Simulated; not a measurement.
# Mn2P2Rb2, B3LYP: a self-consistent calculation at fixed positions

Program: an electronic-structure code (development build), plane waves with its own PAW datasets. The cell matches entry 1521903 of the Crystallography Open Database, at 0.990 times its volume per atom.

## Input

Lengths are in Å, energies in eV and positions fractional. Keys for the starting density, mixing and convergence are left out.

```yaml
crystal:
  lattice:
    - [4.251418, 0.0, 0.0]
    - [0.0, 4.251418, 0.0]
    - [0.0, 0.0, 7.927808]
  atoms:
    - { symbol: Mn, position: [0.0, 0.0, 0.0], spin: 4.5 }
    - { symbol: Mn, position: [0.5, 0.5, 0.0], spin: -4.5 }
    - { symbol: P, position: [0.0, 0.5, 0.1764] }
    - { symbol: P, position: [0.5, 0.0, 0.8236] }
    - { symbol: Rb, position: [0.0, 0.5, 0.6414] }
    - { symbol: Rb, position: [0.5, 0.0, 0.3586] }
kpoints:
  mp_grid: { grid: [3, 3, 1], shift: [0, 0, 0] }
magnetization:
  spin_polarized: true
scf:
  occupations: { method: fermi_dirac, width: 0.0171 }
hamiltonian:
  pseudopotentials: { kind: paw }
  xc: b3lyp
basis:
  ecutwfc: 420
```

## Result

The hybrid ran on the mesh above. Its free energy and density were then corrected to a 4×4×3 mesh, by adding the change that a BLYP run showed between the two meshes.

- Free energy: -15890.7460 eV per cell, -2648.4577 eV per atom (its zero depends on the PAW datasets)
- Valence electrons: 58
- k-points at the start of the run: 3
- Spin: collinear
- Total spin moment of the cell: about 0.0 μB

Electrons near each atom are the smooth valence density's integral over a sphere (radii in Å: Mn 1.40, P 1.39, Rb 1.40). The spheres may overlap, only waves up to 11 Å⁻¹ are summed, and the values aren't ionic charges. The spin moments are the program's own, from other spheres that don't overlap.

| Atom | Electrons | Spin moment, μB |
|---|---|---|
| Mn 1 | 14.15 | 4.10 |
| Mn 2 | 14.15 | -4.10 |
| P 3 | 4.65 | 0.00 |
| P 4 | 4.65 | 0.00 |
| Rb 5 | 7.51 | 0.00 |
| Rb 6 | 7.51 | 0.00 |

Long-wave Fourier components of the smooth valence density, as its integral over the cell times exp(-iG·r), in electrons:

| h k l | d, Å | Re | Im |
|---|---|---|---|
| 0 0 1 | 7.928 | 22.3 | 0.00 |
| 0 0 2 | 3.964 | 17.7 | 0.00 |
| 0 1 1 | 3.747 | 0.00 | -3.16 |
| 0 1 -1 | 3.747 | 0.00 | 3.16 |
| 1 0 1 | 3.747 | 0.00 | 3.16 |
| 1 0 -1 | 3.747 | 0.00 | -3.16 |
| 1 1 0 | 3.006 | 8.51 | 0.00 |
| 1 -1 0 | 3.006 | 8.51 | 0.00 |
| 0 1 2 | 2.899 | 0.00 | 10.5 |
| 0 1 -2 | 2.899 | 0.00 | -10.5 |
| 1 0 2 | 2.899 | 0.00 | -10.5 |
| 1 0 -2 | 2.899 | 0.00 | 10.5 |
| 1 1 1 | 2.811 | 23.4 | 0.00 |
| 1 1 -1 | 2.811 | 23.4 | 0.00 |

This state isn't known to be the ground state.
